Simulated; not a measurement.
# Ni5Tb, r2SCAN: a self-consistent calculation at fixed positions

Program: an electronic-structure code (development build), plane waves with its own PAW datasets. The cell is a known structure type with other elements put in, then strained and with its atoms displaced. It was generated, and needn't be a real material.

## Input

Lengths are in Å, energies in eV and positions fractional. Keys for the starting density, mixing and convergence are left out.

```yaml
crystal:
  lattice:
    - [2.328419, 4.244213, -0.030266]
    - [-2.41775, 4.295788, -0.02828]
    - [-0.001656, -0.02818, 4.112867]
  atoms:
    - { symbol: Ni, position: [0.499844, 0.500184, 0.506828] }
    - { symbol: Ni, position: [0.506284, 0.990455, 0.504021] }
    - { symbol: Ni, position: [0.006559, 0.492645, 0.495497] }
    - { symbol: Tb, position: [0.994014, 0.003466, 0.008566] }
    - { symbol: Ni, position: [0.324552, 0.327827, 0.00085] }
    - { symbol: Ni, position: [0.669651, 0.661916, 0.999156] }
kpoints:
  mp_grid: { grid: [5, 4, 5], shift: [0.0, 0.5, 0.0] }
magnetization:
  spin_polarized: false
scf:
  occupations: { method: methfessel_paxton, width: 0.1214 }
  lower_state_search: standard
hamiltonian:
  pseudopotentials: { kind: paw }
  xc: r2scan
basis:
  ecutwfc: 500
```

## Result

- Free energy: -39178.8551 eV per cell, -6529.8092 eV per atom (its zero depends on the PAW datasets)
- Energy extrapolated to zero smearing: -39178.8543 eV per cell
- Valence electrons: 109
- k-points at the start of the run: 50
- Spin: not polarised

Electrons near each atom are the smooth valence density's integral over a sphere (radii in Å: Ni 1.38, Tb 1.40). The spheres may overlap, only waves up to 11 Å⁻¹ are summed, and the values aren't ionic charges.

| Atom | Electrons |
|---|---|
| Ni 1 | 17.84 |
| Ni 2 | 17.85 |
| Ni 3 | 17.90 |
| Tb 4 | 16.88 |
| Ni 5 | 17.83 |
| Ni 6 | 17.83 |

Long-wave Fourier components of the smooth valence density, as its integral over the cell times exp(-iG·r), in electrons:

| h k l | d, Å | Re | Im |
|---|---|---|---|
| 1 1 0 | 4.269 | -17.7 | -1.01 |
| 0 1 0 | 4.186 | -16.7 | -0.58 |
| 0 0 1 | 4.113 | -1.17 | -0.15 |
| 1 0 0 | 4.111 | -15.7 | 0.23 |
| 1 1 -1 | 2.982 | 10.4 | -0.21 |
| 0 1 -1 | 2.942 | 11.6 | -0.41 |
| 1 1 1 | 2.942 | 10.6 | -0.19 |
| 0 1 1 | 2.925 | 11.2 | -1.35 |
| 1 0 -1 | 2.918 | 12.3 | 2.14 |
| 1 0 1 | 2.897 | 11.9 | -1.67 |
| 1 2 0 | 2.464 | 21.7 | 1.61 |
| 2 1 0 | 2.418 | 21.4 | 2.36 |
| 1 -1 0 | 2.373 | 21.3 | 2.47 |
| 2 2 0 | 2.135 | 31.9 | -0.14 |

This state isn't known to be the ground state.
